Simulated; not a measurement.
# Pr2TeN2, PBE with spin-orbit coupling: a self-consistent calculation at fixed positions

Program: an electronic-structure code (development build), plane waves with its own PAW datasets. The cell is a known structure type with other elements put in, at an estimated volume. It was generated, and needn't be a real material.

## Input

Lengths are in Å, energies in eV and positions fractional. Keys for the starting density, mixing and convergence are left out.

```yaml
crystal:
  lattice:
    - [0.0, 4.066493, 0.0]
    - [4.066493, 0.0, 0.0]
    - [2.033246, 2.033246, -6.463438]
  atoms:
    - { symbol: Pr, position: [0.344, 0.344, 0.312], spin: 2, spin_axis: [0.28742, 0.28742, -0.91366] }
    - { symbol: Pr, position: [0.656, 0.656, 0.688], spin: 2, spin_axis: [0.28742, 0.28742, -0.91366] }
    - { symbol: Te, position: [0.0, 0.0, 0.0] }
    - { symbol: "N", position: [0.25, 0.75, 0.5] }
    - { symbol: "N", position: [0.75, 0.25, 0.5] }
kpoints:
  mp_grid: { grid: [5, 5, 3], shift: [0.0, 0.0, 0.5] }
magnetization:
  noncollinear: true
  spin_orbit: true
scf:
  occupations: { method: fermi_dirac }
hamiltonian:
  pseudopotentials: { kind: paw_fr }
  xc: pbe
basis:
  ecutwfc: 420
```

## Result

- Free energy: -21639.4946 eV per cell, -4327.8989 eV per atom (its zero depends on the PAW datasets)
- Energy extrapolated to zero smearing: -21639.3560 eV per cell
- Valence electrons: 52
- k-points at the start of the run: 24
- Spin: spinor wavefunctions
- Total spin moment of the cell: about (0.0, 0.0, -1.8) μB

Electrons near each atom are the smooth valence density's integral over a sphere (radii in Å: Pr 1.40, Te 1.40, N 1.02). The spheres may overlap, only waves up to 11 Å⁻¹ are summed, and the values aren't ionic charges. The spin moments are the program's own, under a smooth weight round each atom that overlaps its neighbours', so an atom can show some of a neighbour's spin and they needn't add up to the total.

| Atom | Electrons | Spin moment (x, y, z), μB |
|---|---|---|
| Pr 1 | 10.49 | 0.00, 0.00, -1.07 |
| Pr 2 | 10.49 | 0.00, 0.00, -1.07 |
| Te 3 | 14.13 | 0.00, 0.00, 0.07 |
| N 4 | 4.75 | 0.00, 0.00, 0.17 |
| N 5 | 4.75 | 0.00, 0.00, 0.17 |

Long-wave Fourier components of the smooth valence density, as its integral over the cell times exp(-iG·r), in electrons:

| h k l | d, Å | Re | Im |
|---|---|---|---|
| 0 0 1 | 6.463 | -3.42 | 0.00 |
| 0 1 0 | 3.879 | 3.08 | 0.00 |
| 1 0 0 | 3.879 | 3.08 | 0.00 |
| 0 1 1 | 3.879 | 3.08 | 0.00 |
| 1 0 1 | 3.879 | 3.08 | 0.00 |
| 0 0 2 | 3.232 | 8.63 | 0.00 |
| 0 1 -1 | 2.957 | 20.0 | 0.00 |
| 1 0 -1 | 2.957 | 20.0 | 0.00 |
| 0 1 2 | 2.957 | 20.0 | 0.00 |
| 1 0 2 | 2.957 | 20.0 | 0.00 |
| 1 -1 0 | 2.875 | 12.8 | 0.00 |
| 1 1 1 | 2.875 | 12.8 | 0.00 |
| 1 1 0 | 2.627 | 10.9 | 0.00 |
| 1 -1 1 | 2.627 | 10.9 | 0.00 |

This state isn't known to be the ground state. An open f shell has many self-consistent states, and a run often ends in a higher one.
